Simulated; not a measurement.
# CsCd4As3, a composed functional: a self-consistent calculation at fixed positions

Program: an electronic-structure code (development build), plane waves with its own PAW datasets. The cell is strained, with displaced atoms. It was generated, and needn't be a real material.

## Input

Lengths are in Å, energies in eV and positions fractional. Keys for the starting density, mixing and convergence are left out.

```yaml
crystal:
  lattice:
    - [4.46502, -0.002426, -0.037989]
    - [-0.002426, 4.464822, 0.00987]
    - [-0.091085, 0.023664, 10.389291]
  atoms:
    - { symbol: Cs, position: [0.008163, 0.069539, 0.500477] }
    - { symbol: Cd, position: [0.057973, 0.52264, 0.176799] }
    - { symbol: Cd, position: [0.505137, 0.999351, 0.154414] }
    - { symbol: Cd, position: [0.012948, 0.470964, 0.85713] }
    - { symbol: Cd, position: [0.457465, 0.000468, 0.836128] }
    - { symbol: As, position: [0.502889, 0.538355, 0.286582] }
    - { symbol: As, position: [0.520167, 0.50732, 0.692042] }
    - { symbol: As, position: [0.029667, 0.00363, 0.008206] }
kpoints:
  mp_grid: { grid: [2, 2, 1], shift: [0, 0, 0] }
magnetization:
  spin_polarized: false
scf:
  occupations: { method: methfessel_paxton, width: 0.0157 }
hamiltonian:
  pseudopotentials: { kind: paw }
  xc:
    exchange: hjs_pbesol
    correlation: pbesol
    exx: { coeff: 0.316, omega: 0.214 }
basis:
  ecutwfc: 420
```

## Result

The hybrid ran on the mesh above. Its free energy and density were then corrected to a 4×4×2 mesh, by adding the change that a PBEsol run showed between the two meshes.

- Free energy: -52963.6969 eV per cell, -6620.4621 eV per atom (its zero depends on the PAW datasets)
- Valence electrons: 134
- k-points at the start of the run: 4
- Spin: not polarised

Electrons near each atom are the smooth valence density's integral over a sphere (radii in Å: Cs 1.40, Cd 1.40, As 1.40). The spheres may overlap, only waves up to 11 Å⁻¹ are summed, and the values aren't ionic charges.

| Atom | Electrons |
|---|---|
| Cs 1 | 6.68 |
| Cd 2 | 18.94 |
| Cd 3 | 18.88 |
| Cd 4 | 18.75 |
| Cd 5 | 18.78 |
| As 6 | 14.35 |
| As 7 | 14.01 |
| As 8 | 14.27 |

Long-wave Fourier components of the smooth valence density, as its integral over the cell times exp(-iG·r), in electrons:

| h k l | d, Å | Re | Im |
|---|---|---|---|
| 0 0 1 | 10.388 | 39.1 | -2.82 |
| 0 0 2 | 5.194 | -31.1 | -2.01 |
| 0 1 0 | 4.465 | -6.96 | 0.39 |
| 1 0 0 | 4.465 | -7.97 | -11.7 |
| 1 0 -1 | 4.128 | 14.9 | -6.85 |
| 0 1 1 | 4.109 | 21.6 | 2.05 |
| 0 1 -1 | 4.095 | 8.35 | -1.80 |
| 1 0 1 | 4.076 | 12.2 | -8.65 |
| 0 0 3 | 3.463 | -32.7 | 8.25 |
| 1 0 -2 | 3.415 | 31.3 | -4.11 |
| 0 1 2 | 3.393 | 35.1 | -7.03 |
| 0 1 -2 | 3.378 | 28.2 | -3.35 |
| 1 0 2 | 3.357 | 33.8 | 7.27 |
| 1 -1 0 | 3.159 | -20.2 | 4.49 |

This state isn't known to be the ground state.
